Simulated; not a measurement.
# Ag6Se4As, r2SCAN: a self-consistent calculation at fixed positions

Program: an electronic-structure code (development build), plane waves with its own PAW datasets. The cell is a crystal's, with a point defect. It was generated, and needn't be a real material.

## Input

Lengths are in Å, energies in eV and positions fractional. Keys for the starting density, mixing and convergence are left out.

```yaml
crystal:
  lattice:
    - [-0.021513, 4.118174, 0.01029]
    - [7.9392, -2.099735, -0.080884]
    - [3.49174, -0.036422, -7.621582]
  atoms:
    - { symbol: Ag, position: [0.046545, 0.109764, 0.595748] }
    - { symbol: Ag, position: [0.942178, 0.885486, 0.395955] }
    - { symbol: Se, position: [0.526351, 0.040622, 0.783206] }
    - { symbol: Se, position: [0.483009, 0.964266, 0.221295] }
    - { symbol: Ag, position: [0.597915, 0.187049, 0.348383] }
    - { symbol: Ag, position: [0.4146, 0.820122, 0.642709] }
    - { symbol: Ag, position: [0.688738, 0.380208, 0.557484] }
    - { symbol: Ag, position: [0.314061, 0.626264, 0.441567] }
    - { symbol: Se, position: [0.201265, 0.401579, 0.303926] }
    - { symbol: Se, position: [0.792372, 0.599927, 0.698524] }
    - { symbol: As, position: [0.13959, 0.270147, 0.954333] }
kpoints:
  mp_grid: { grid: [5, 3, 3], shift: [0.5, 0.0, 0.0] }
magnetization:
  spin_polarized: false
scf:
  occupations: { method: fermi_dirac, width: 0.0107 }
  lower_state_search: "off"
hamiltonian:
  pseudopotentials: { kind: paw }
  xc: r2scan
basis:
  ecutwfc: 500
```

## Result

- Free energy: -72397.2622 eV per cell, -6581.5693 eV per atom (its zero depends on the PAW datasets)
- Energy extrapolated to zero smearing: -72397.2612 eV per cell
- Valence electrons: 193
- k-points at the start of the run: 23
- Spin: not polarised

Electrons near each atom are the smooth valence density's integral over a sphere (radii in Å: Ag 1.40, Se 1.40, As 1.40). The spheres may overlap, only waves up to 11 Å⁻¹ are summed, and the values aren't ionic charges.

| Atom | Electrons |
|---|---|
| Ag 1 | 18.34 |
| Ag 2 | 18.35 |
| Se 3 | 15.16 |
| Se 4 | 15.25 |
| Ag 5 | 18.30 |
| Ag 6 | 18.25 |
| Ag 7 | 18.26 |
| Ag 8 | 18.27 |
| Se 9 | 15.16 |
| Se 10 | 15.11 |
| As 11 | 13.41 |

Long-wave Fourier components of the smooth valence density, as its integral over the cell times exp(-iG·r), in electrons:

| h k l | d, Å | Re | Im |
|---|---|---|---|
| 0 0 1 | 7.588 | -73.4 | 2.45 |
| 0 1 0 | 7.176 | 18.8 | -13.4 |
| 0 1 1 | 6.873 | -4.10 | -14.7 |
| 0 1 -1 | 4.369 | 12.5 | -11.7 |
| 0 1 2 | 4.164 | -8.40 | -9.70 |
| 1 -1 0 | 3.966 | -17.2 | 9.85 |
| 0 2 1 | 3.959 | 20.6 | -0.18 |
| 1 0 0 | 3.951 | -18.6 | -5.89 |
| 0 0 2 | 3.794 | -10.1 | 7.26 |
| 1 -1 -1 | 3.705 | -10.1 | 3.75 |
| 1 0 1 | 3.678 | -11.8 | -7.49 |
| 0 2 0 | 3.588 | 4.76 | 2.97 |
| 0 2 2 | 3.436 | -25.8 | -4.40 |
| 1 0 -1 | 3.353 | 16.5 | -9.79 |

This state isn't known to be the ground state.
